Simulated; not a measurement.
# F6KRb2Bi, r2SCAN: a self-consistent calculation at fixed positions

Program: an electronic-structure code (development build), plane waves with its own PAW datasets. The cell matches entry 1525837 of the Crystallography Open Database, at 0.977 times its volume per atom.

## Input

Lengths are in Å, energies in eV and positions fractional. Keys for the starting density, mixing and convergence are left out.

```yaml
crystal:
  lattice:
    - [0.0, 4.64811781, 4.64811781]
    - [4.64811781, 0.0, 4.64811781]
    - [4.64811781, 4.64811781, 0.0]
  atoms:
    - { symbol: F, position: [0.765, 0.235, 0.235] }
    - { symbol: F, position: [0.235, 0.765, 0.235] }
    - { symbol: F, position: [0.235, 0.765, 0.765] }
    - { symbol: F, position: [0.765, 0.235, 0.765] }
    - { symbol: F, position: [0.235, 0.235, 0.765] }
    - { symbol: F, position: [0.765, 0.765, 0.235] }
    - { symbol: K, position: [0.5, 0.5, 0.5] }
    - { symbol: Rb, position: [0.25, 0.25, 0.25] }
    - { symbol: Rb, position: [0.75, 0.75, 0.75] }
    - { symbol: Bi, position: [0.0, 0.0, 0.0] }
kpoints:
  mp_grid: { grid: [4, 4, 4], shift: [0.0, 0.0, 0.0] }
magnetization:
  spin_polarized: false
scf:
  occupations: { method: fermi_dirac }
  lower_state_search: "off"
hamiltonian:
  pseudopotentials: { kind: paw }
  xc: r2scan
basis:
  ecutwfc: 500
```

## Result

- Free energy: -25378.4524 eV per cell, -2537.8452 eV per atom (its zero depends on the PAW datasets)
- Energy extrapolated to zero smearing: -25378.4524 eV per cell
- Valence electrons: 84
- k-points at the start of the run: 8
- Spin: not polarised

Electrons near each atom are the smooth valence density's integral over a sphere (radii in Å: F 0.96, K 1.40, Rb 1.40, Bi 1.40). The spheres may overlap, only waves up to 11 Å⁻¹ are summed, and the values aren't ionic charges.

| Atom | Electrons |
|---|---|
| F 1 | 6.73 |
| F 2 | 6.73 |
| F 3 | 6.73 |
| F 4 | 6.73 |
| F 5 | 6.73 |
| F 6 | 6.73 |
| K 7 | 7.95 |
| Rb 8 | 7.42 |
| Rb 9 | 7.42 |
| Bi 10 | 12.80 |

Long-wave Fourier components of the smooth valence density, as its integral over the cell times exp(-iG·r), in electrons:

| h k l | d, Å | Re | Im |
|---|---|---|---|
| 0 0 1 | 5.367 | 8.14 | 0.00 |
| 0 1 0 | 5.367 | 8.14 | 0.00 |
| 1 0 0 | 5.367 | 8.14 | 0.00 |
| 1 1 1 | 5.367 | 8.14 | 0.00 |
| 0 1 1 | 4.648 | 18.5 | 0.00 |
| 1 0 1 | 4.648 | 18.5 | 0.00 |
| 1 1 0 | 4.648 | 18.5 | 0.00 |
| 1 2 1 | 3.287 | 12.1 | 0.00 |
| 2 1 1 | 3.287 | 12.1 | 0.00 |
| 0 1 -1 | 3.287 | 12.1 | 0.00 |
| 1 0 -1 | 3.287 | 12.1 | 0.00 |
| 1 1 2 | 3.287 | 12.1 | 0.00 |
| 1 -1 0 | 3.287 | 12.1 | 0.00 |
| 0 1 2 | 2.803 | 1.59 | 0.00 |

This state isn't known to be the ground state.
